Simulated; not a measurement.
# CdNa4P2, PBE: a self-consistent calculation at fixed positions

Program: an electronic-structure code (development build), plane waves with its own PAW datasets. The cell is strained, with displaced atoms. It was generated, and needn't be a real material.

## Input

Lengths are in Å, energies in eV and positions fractional. Keys for the starting density, mixing and convergence are left out.

```yaml
crystal:
  lattice:
    - [2.842463, 4.910848, -0.085604]
    - [-2.906236, 4.947667, -0.035061]
    - [-2.965004, 1.551191, 9.066964]
  atoms:
    - { symbol: Cd, position: [0.996918, 0.993597, 0.000334] }
    - { symbol: Na, position: [0.39429, 0.216448, 0.181368] }
    - { symbol: Na, position: [0.606472, 0.770719, 0.830522] }
    - { symbol: P, position: [0.089108, 0.82208, 0.264439] }
    - { symbol: P, position: [0.90889, 0.171466, 0.736821] }
    - { symbol: Na, position: [0.202445, 0.586314, 0.61626] }
    - { symbol: Na, position: [0.800788, 0.40943, 0.379111] }
kpoints:
  mp_grid: { grid: [4, 4, 2], shift: [0.0, 0.0, 0.5] }
magnetization:
  spin_polarized: false
scf:
  occupations: { method: fermi_dirac }
  lower_state_search: "off"
hamiltonian:
  pseudopotentials: { kind: paw }
  xc: pbe
basis:
  ecutwfc: 420
```

## Result

- Free energy: -15712.7742 eV per cell, -2244.6820 eV per atom (its zero depends on the PAW datasets)
- Energy extrapolated to zero smearing: -15712.7695 eV per cell
- Valence electrons: 66
- k-points at the start of the run: 16
- Spin: not polarised

Electrons near each atom are the smooth valence density's integral over a sphere (radii in Å: Cd 1.40, Na 1.40, P 1.39). The spheres may overlap, only waves up to 11 Å⁻¹ are summed, and the values aren't ionic charges.

| Atom | Electrons |
|---|---|
| Cd 1 | 18.87 |
| Na 2 | 8.14 |
| Na 3 | 8.14 |
| P 4 | 4.27 |
| P 5 | 4.26 |
| Na 6 | 8.13 |
| Na 7 | 8.13 |

Long-wave Fourier components of the smooth valence density, as its integral over the cell times exp(-iG·r), in electrons:

| h k l | d, Å | Re | Im |
|---|---|---|---|
| 0 0 1 | 9.059 | 13.3 | -0.50 |
| 0 1 1 | 4.914 | 14.9 | 0.82 |
| 1 1 0 | 4.870 | 15.5 | 0.76 |
| 1 0 0 | 4.834 | 15.5 | 0.34 |
| 0 1 0 | 4.683 | 9.52 | 0.67 |
| 1 0 -1 | 4.682 | 9.67 | 0.82 |
| 1 1 1 | 4.596 | 10.8 | 0.79 |
| 0 0 2 | 4.529 | 1.78 | 0.70 |
| 1 1 -1 | 4.037 | 5.65 | -0.24 |
| 0 1 2 | 4.030 | 5.76 | 1.25 |
| 1 0 1 | 3.942 | 5.07 | 0.81 |
| 1 0 -2 | 3.706 | 37.9 | 0.73 |
| 0 1 -1 | 3.672 | 37.8 | 1.56 |
| 1 1 2 | 3.607 | 38.0 | 0.68 |

This state isn't known to be the ground state.
